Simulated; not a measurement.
# CsZn4As3, PBE: a self-consistent calculation at fixed positions

Program: an electronic-structure code (development build), plane waves with its own PAW datasets. The cell is a known structure type with other elements put in, then strained and with its atoms displaced. It was generated, and needn't be a real material.

## Input

Lengths are in Å, energies in eV and positions fractional. Keys for the starting density, mixing and convergence are left out.

```yaml
crystal:
  lattice:
    - [2.145875, 3.716943, -0.0241]
    - [-2.156998, 3.723365, -0.008745]
    - [-0.036631, -2.52992, 11.308829]
  atoms:
    - { symbol: Cs, position: [0.471668, 0.474381, 0.505771] }
    - { symbol: Zn, position: [0.092847, 0.068652, 0.272124] }
    - { symbol: Zn, position: [0.913984, 0.926082, 0.715851] }
    - { symbol: Zn, position: [0.265124, 0.331633, 0.89515] }
    - { symbol: Zn, position: [0.706883, 0.691191, 0.100668] }
    - { symbol: As, position: [0.239094, 0.236044, 0.680917] }
    - { symbol: As, position: [0.758851, 0.77901, 0.336941] }
    - { symbol: As, position: [0.992104, 0.98115, 0.980198] }
kpoints:
  mp_grid: { grid: [5, 5, 2], shift: [0.5, 0.5, 0.5] }
magnetization:
  spin_polarized: false
scf:
  occupations: { method: fermi_dirac }
  lower_state_search: "off"
hamiltonian:
  pseudopotentials: { kind: paw }
  xc: pbe
basis:
  ecutwfc: 420
```

## Result

- Free energy: -33515.6594 eV per cell, -4189.4574 eV per atom (its zero depends on the PAW datasets)
- Energy extrapolated to zero smearing: -33515.6568 eV per cell
- Valence electrons: 102
- k-points at the start of the run: 25
- Spin: not polarised

Electrons near each atom are the smooth valence density's integral over a sphere (radii in Å: Cs 1.40, Zn 1.40, As 1.40). The spheres may overlap, only waves up to 11 Å⁻¹ are summed, and the values aren't ionic charges.

| Atom | Electrons |
|---|---|
| Cs 1 | 6.82 |
| Zn 2 | 11.15 |
| Zn 3 | 11.26 |
| Zn 4 | 11.19 |
| Zn 5 | 10.95 |
| As 6 | 14.28 |
| As 7 | 14.12 |
| As 8 | 13.98 |

Long-wave Fourier components of the smooth valence density, as its integral over the cell times exp(-iG·r), in electrons:

| h k l | d, Å | Re | Im |
|---|---|---|---|
| 0 0 1 | 11.297 | 7.00 | 2.95 |
| 0 0 2 | 5.649 | -9.54 | 3.11 |
| 0 0 3 | 3.766 | 31.7 | 1.66 |
| 0 1 0 | 3.708 | 19.0 | 1.33 |
| 1 1 -1 | 3.701 | 22.2 | -1.52 |
| 1 0 0 | 3.693 | 20.9 | -0.86 |
| 1 0 -1 | 3.641 | -11.9 | -2.69 |
| 0 1 -1 | 3.641 | -17.2 | 1.85 |
| 1 1 0 | 3.627 | -12.3 | 3.87 |
| 1 1 -2 | 3.417 | 21.7 | 2.81 |
| 0 1 1 | 3.416 | 25.1 | 0.50 |
| 1 0 1 | 3.393 | 28.8 | 2.10 |
| 1 0 -2 | 3.276 | -10.7 | -0.37 |
| 0 1 -2 | 3.265 | -11.7 | 1.61 |

This state isn't known to be the ground state.
